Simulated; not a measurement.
# Ti4H2B4, r2SCAN: a self-consistent calculation at fixed positions

Program: an electronic-structure code (development build), plane waves with its own PAW datasets. The cell is a known structure type with other elements put in, at an estimated volume. It was generated, and needn't be a real material.

## Input

Lengths are in Å, energies in eV and positions fractional. Keys for the starting density, mixing and convergence are left out.

```yaml
crystal:
  lattice:
    - [5.626765, 0.0, 0.0]
    - [0.0, 5.626765, 0.0]
    - [0.0, 0.0, 3.042345]
  atoms:
    - { symbol: Ti, position: [0.18, 0.68, 0.5] }
    - { symbol: Ti, position: [0.32, 0.18, 0.5] }
    - { symbol: Ti, position: [0.82, 0.32, 0.5] }
    - { symbol: Ti, position: [0.68, 0.82, 0.5] }
    - { symbol: H, position: [0.0, 0.0, 0.0] }
    - { symbol: H, position: [0.5, 0.5, 0.0] }
    - { symbol: B, position: [0.389, 0.889, 0.0] }
    - { symbol: B, position: [0.111, 0.389, 0.0] }
    - { symbol: B, position: [0.611, 0.111, 0.0] }
    - { symbol: B, position: [0.889, 0.611, 0.0] }
kpoints:
  mp_grid: { grid: [3, 3, 6], shift: [0.0, 0.0, 0.5] }
magnetization:
  spin_polarized: false
scf:
  occupations: { method: cold, width: 0.0495 }
  lower_state_search: "off"
hamiltonian:
  pseudopotentials: { kind: paw }
  xc: r2scan
basis:
  ecutwfc: 500
```

## Result

- Free energy: -10676.1099 eV per cell, -1067.6110 eV per atom (its zero depends on the PAW datasets)
- Energy extrapolated to zero smearing: -10676.1082 eV per cell
- Valence electrons: 62
- k-points at the start of the run: 9
- Spin: not polarised

Electrons near each atom are the smooth valence density's integral over a sphere (radii in Å: Ti 1.40, H 0.66, B 1.15). The spheres may overlap, only waves up to 11 Å⁻¹ are summed, and the values aren't ionic charges.

| Atom | Electrons |
|---|---|
| Ti 1 | 11.34 |
| Ti 2 | 11.34 |
| Ti 3 | 11.34 |
| Ti 4 | 11.34 |
| H 5 | 0.48 |
| H 6 | 0.48 |
| B 7 | 3.19 |
| B 8 | 3.19 |
| B 9 | 3.19 |
| B 10 | 3.19 |

Long-wave Fourier components of the smooth valence density, as its integral over the cell times exp(-iG·r), in electrons:

| h k l | d, Å | Re | Im |
|---|---|---|---|
| 1 1 0 | 3.979 | -9.73 | 0.00 |
| 1 -1 0 | 3.979 | -9.73 | 0.00 |
| 0 0 1 | 3.042 | -22.3 | 0.00 |
| 0 2 0 | 2.813 | -15.7 | 0.00 |
| 2 0 0 | 2.813 | -15.7 | 0.00 |
| 1 2 0 | 2.516 | -14.6 | 0.00 |
| 1 -2 0 | 2.516 | 14.6 | 0.00 |
| 2 1 0 | 2.516 | 14.6 | 0.00 |
| 2 -1 0 | 2.516 | -14.6 | 0.00 |
| 1 1 1 | 2.417 | 3.24 | 0.00 |
| 1 1 -1 | 2.417 | 3.24 | 0.00 |
| 1 -1 1 | 2.417 | 3.24 | 0.00 |
| 1 -1 -1 | 2.417 | 3.24 | 0.00 |
| 0 2 1 | 2.066 | 13.9 | 0.00 |

This state isn't known to be the ground state.
